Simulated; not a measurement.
# Ba2ZnN2, PBE: a self-consistent calculation at fixed positions

Program: an electronic-structure code (development build), plane waves with its own PAW datasets. The cell is strained, with displaced atoms. It was generated, and needn't be a real material.

## Input

Lengths are in Å, energies in eV and positions fractional. Keys for the starting density, mixing and convergence are left out.

```yaml
crystal:
  lattice:
    - [-0.041961, 4.167479, 0.05031]
    - [3.960369, -0.041961, -0.066853]
    - [2.064307, 1.983665, -6.51145]
  atoms:
    - { symbol: Ba, position: [0.34102, 0.337876, 0.310304] }
    - { symbol: Ba, position: [0.685236, 0.637232, 0.673066] }
    - { symbol: Zn, position: [0.996675, 0.958819, 0.003554] }
    - { symbol: "N", position: [0.130955, 0.133402, 0.711618] }
    - { symbol: "N", position: [0.864753, 0.877483, 0.274243] }
kpoints:
  mp_grid: { grid: [5, 5, 3], shift: [0.0, 0.0, 0.0] }
magnetization:
  spin_polarized: false
scf:
  occupations: { method: fermi_dirac }
  lower_state_search: "off"
hamiltonian:
  pseudopotentials: { kind: paw }
  xc: pbe
basis:
  ecutwfc: 420
```

## Result

- Free energy: -15988.1232 eV per cell, -3197.6246 eV per atom (its zero depends on the PAW datasets)
- Energy extrapolated to zero smearing: -15988.1202 eV per cell
- Valence electrons: 42
- k-points at the start of the run: 38
- Spin: not polarised

Electrons near each atom are the smooth valence density's integral over a sphere (radii in Å: Ba 1.40, Zn 1.40, N 1.02). The spheres may overlap, only waves up to 11 Å⁻¹ are summed, and the values aren't ionic charges.

| Atom | Electrons |
|---|---|
| Ba 1 | 7.44 |
| Ba 2 | 7.46 |
| Zn 3 | 11.98 |
| N 4 | 4.72 |
| N 5 | 4.81 |

Long-wave Fourier components of the smooth valence density, as its integral over the cell times exp(-iG·r), in electrons:

| h k l | d, Å | Re | Im |
|---|---|---|---|
| 0 0 1 | 6.499 | 2.58 | -0.64 |
| 1 0 0 | 3.995 | 10.4 | 0.69 |
| 1 0 1 | 3.940 | 8.38 | 0.46 |
| 0 1 1 | 3.821 | 9.11 | 1.62 |
| 0 1 0 | 3.752 | 9.05 | 1.76 |
| 0 0 2 | 3.250 | -3.63 | -1.58 |
| 1 0 -1 | 3.039 | 9.32 | -0.38 |
| 0 1 2 | 2.971 | 8.43 | 2.65 |
| 1 0 2 | 2.968 | 8.68 | -0.70 |
| 1 -1 0 | 2.899 | 21.1 | -2.63 |
| 0 1 -1 | 2.876 | 8.44 | 2.88 |
| 1 1 1 | 2.841 | 20.6 | 2.53 |
| 1 -1 -1 | 2.688 | 3.28 | -1.03 |
| 1 1 2 | 2.610 | 3.44 | 1.42 |

This state isn't known to be the ground state.
